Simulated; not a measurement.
# Si4Ta4Rh4, a composed functional: a self-consistent calculation at fixed positions

Program: an electronic-structure code (development build), plane waves with its own PAW datasets. The cell is a known structure type with other elements put in, at an estimated volume. It was generated, and needn't be a real material.

## Input

Lengths are in Å, energies in eV and positions fractional. Keys for the starting density, mixing and convergence are left out.

```yaml
crystal:
  lattice:
    - [6.424942, 0.0, 0.0]
    - [0.0, 3.812918, 0.0]
    - [0.0, 0.0, 7.317734]
  atoms:
    - { symbol: Si, position: [0.7327, 0.25, 0.3772] }
    - { symbol: Si, position: [0.7673, 0.75, 0.8772] }
    - { symbol: Si, position: [0.2327, 0.25, 0.1228] }
    - { symbol: Si, position: [0.2673, 0.75, 0.6228] }
    - { symbol: Ta, position: [0.97618, 0.25, 0.6721] }
    - { symbol: Ta, position: [0.52382, 0.75, 0.1721] }
    - { symbol: Ta, position: [0.47618, 0.25, 0.8279] }
    - { symbol: Ta, position: [0.02382, 0.75, 0.3279] }
    - { symbol: Rh, position: [0.35459, 0.25, 0.43558] }
    - { symbol: Rh, position: [0.14541, 0.75, 0.93558] }
    - { symbol: Rh, position: [0.85459, 0.25, 0.06442] }
    - { symbol: Rh, position: [0.64541, 0.75, 0.56442] }
kpoints:
  mp_grid: { grid: [3, 5, 3], shift: [0.5, 0.0, 0.5] }
magnetization:
  spin_polarized: false
scf:
  occupations: { method: fermi_dirac }
  lower_state_search: "off"
hamiltonian:
  pseudopotentials: { kind: paw }
  xc: { exchange: { b88: 0.78, rpbe: 0.22 }, correlation: pbesol }
basis:
  ecutwfc: 420
```

## Result

- Free energy: -68188.7051 eV per cell, -5682.3921 eV per atom (its zero depends on the PAW datasets)
- Energy extrapolated to zero smearing: -68188.6454 eV per cell
- Valence electrons: 136
- k-points at the start of the run: 12
- Spin: not polarised

Electrons near each atom are the smooth valence density's integral over a sphere (radii in Å: Si 1.40, Ta 1.40, Rh 1.40). The spheres may overlap, only waves up to 11 Å⁻¹ are summed, and the values aren't ionic charges.

| Atom | Electrons |
|---|---|
| Si 1 | 4.06 |
| Si 2 | 4.06 |
| Si 3 | 4.06 |
| Si 4 | 4.06 |
| Ta 5 | 11.14 |
| Ta 6 | 11.14 |
| Ta 7 | 11.14 |
| Ta 8 | 11.14 |
| Rh 9 | 16.67 |
| Rh 10 | 16.67 |
| Rh 11 | 16.67 |
| Rh 12 | 16.67 |

Long-wave Fourier components of the smooth valence density, as its integral over the cell times exp(-iG·r), in electrons:

| h k l | d, Å | Re | Im |
|---|---|---|---|
| 1 0 1 | 4.828 | 14.2 | 0.00 |
| 1 0 -1 | 4.828 | 14.2 | 0.00 |
| 0 0 2 | 3.659 | 16.6 | 0.00 |
| 0 1 1 | 3.381 | 3.58 | 0.00 |
| 0 1 -1 | 3.381 | -3.58 | 0.00 |
| 2 0 0 | 3.212 | 10.3 | 0.00 |
| 1 0 2 | 3.179 | 24.1 | 0.00 |
| 1 0 -2 | 3.179 | -24.1 | 0.00 |
| 1 1 1 | 2.992 | 26.2 | 0.00 |
| 1 1 -1 | 2.992 | 26.2 | 0.00 |
| 1 -1 1 | 2.992 | -26.2 | 0.00 |
| 1 -1 -1 | 2.992 | -26.2 | 0.00 |
| 2 0 1 | 2.942 | 8.87 | 0.00 |
| 2 0 -1 | 2.942 | -8.87 | 0.00 |

This state isn't known to be the ground state.
